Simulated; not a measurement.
# Ga3As3Pr4Bi4, r2SCAN: a self-consistent calculation at fixed positions

Program: an electronic-structure code (development build), plane waves with its own PAW datasets. The cell is a stack of two films. It was generated, and needn't be a real material.

## Input

Lengths are in Å, energies in eV and positions fractional. Keys for the starting density, mixing and convergence are left out.

```yaml
crystal:
  lattice:
    - [4.3428, -0.054658, -0.019774]
    - [2.124065, 3.684814, -0.036935]
    - [-0.118203, -0.186694, 25.600576]
  atoms:
    - { symbol: Ga, position: [0.453685, 0.802928, 0.046661] }
    - { symbol: Ga, position: [0.843545, 0.126116, 0.149482] }
    - { symbol: Ga, position: [0.145036, 0.492888, 0.267079] }
    - { symbol: As, position: [0.819364, 0.187859, 0.075684] }
    - { symbol: As, position: [0.124667, 0.488292, 0.182869] }
    - { symbol: As, position: [0.447903, 0.861334, 0.294721] }
    - { symbol: Pr, position: [0.754579, 0.163381, 0.461697] }
    - { symbol: Pr, position: [0.082606, 0.530202, 0.63011] }
    - { symbol: Pr, position: [0.351966, 0.865901, 0.793956] }
    - { symbol: Pr, position: [0.741107, 0.208917, 0.959039] }
    - { symbol: Bi, position: [0.027684, 0.558344, 0.381494] }
    - { symbol: Bi, position: [0.372887, 0.866032, 0.543016] }
    - { symbol: Bi, position: [0.765051, 0.138786, 0.713424] }
    - { symbol: Bi, position: [0.093335, 0.553084, 0.876181] }
kpoints:
  mp_grid: { grid: [5, 5, 1], shift: [0.5, 0.5, 0.0] }
magnetization:
  spin_polarized: false
scf:
  occupations: { method: fermi_dirac }
  lower_state_search: standard
hamiltonian:
  pseudopotentials: { kind: paw }
  xc: r2scan
basis:
  ecutwfc: 500
```

## Result

- Free energy: -103401.9730 eV per cell, -7385.8552 eV per atom (its zero depends on the PAW datasets)
- Energy extrapolated to zero smearing: -103401.2271 eV per cell
- Valence electrons: 196
- k-points at the start of the run: 13
- Spin: not polarised

Electrons near each atom are the smooth valence density's integral over a sphere (radii in Å: Ga 1.40, As 1.40, Pr 1.40, Bi 1.40). The spheres may overlap, only waves up to 11 Å⁻¹ are summed, and the values aren't ionic charges.

| Atom | Electrons |
|---|---|
| Ga 1 | 11.99 |
| Ga 2 | 12.72 |
| Ga 3 | 12.30 |
| As 4 | 14.74 |
| As 5 | 14.29 |
| As 6 | 13.97 |
| Pr 7 | 10.40 |
| Pr 8 | 10.34 |
| Pr 9 | 10.39 |
| Pr 10 | 10.35 |
| Bi 11 | 12.91 |
| Bi 12 | 13.04 |
| Bi 13 | 13.08 |
| Bi 14 | 13.07 |

Long-wave Fourier components of the smooth valence density, as its integral over the cell times exp(-iG·r), in electrons:

| h k l | d, Å | Re | Im |
|---|---|---|---|
| 0 0 1 | 25.598 | 10.5 | -21.1 |
| 0 0 2 | 12.799 | -8.11 | -10.5 |
| 0 0 3 | 8.533 | -2.62 | -3.59 |
| 0 0 4 | 6.399 | -0.41 | -9.65 |
| 0 0 5 | 5.120 | -14.0 | -4.70 |
| 0 0 6 | 4.266 | -4.46 | -6.25 |
| 1 0 0 | 3.790 | 18.0 | -3.07 |
| 1 0 -1 | 3.749 | 7.87 | 21.2 |
| 1 0 1 | 3.748 | -1.96 | 4.26 |
| 0 1 0 | 3.711 | -1.52 | -0.60 |
| 1 1 0 | 3.707 | 5.18 | 7.71 |
| 0 1 -1 | 3.680 | 3.37 | -24.1 |
| 1 1 -1 | 3.676 | 16.5 | -12.6 |
| 0 1 1 | 3.665 | 1.13 | -1.74 |

This state isn't known to be the ground state.
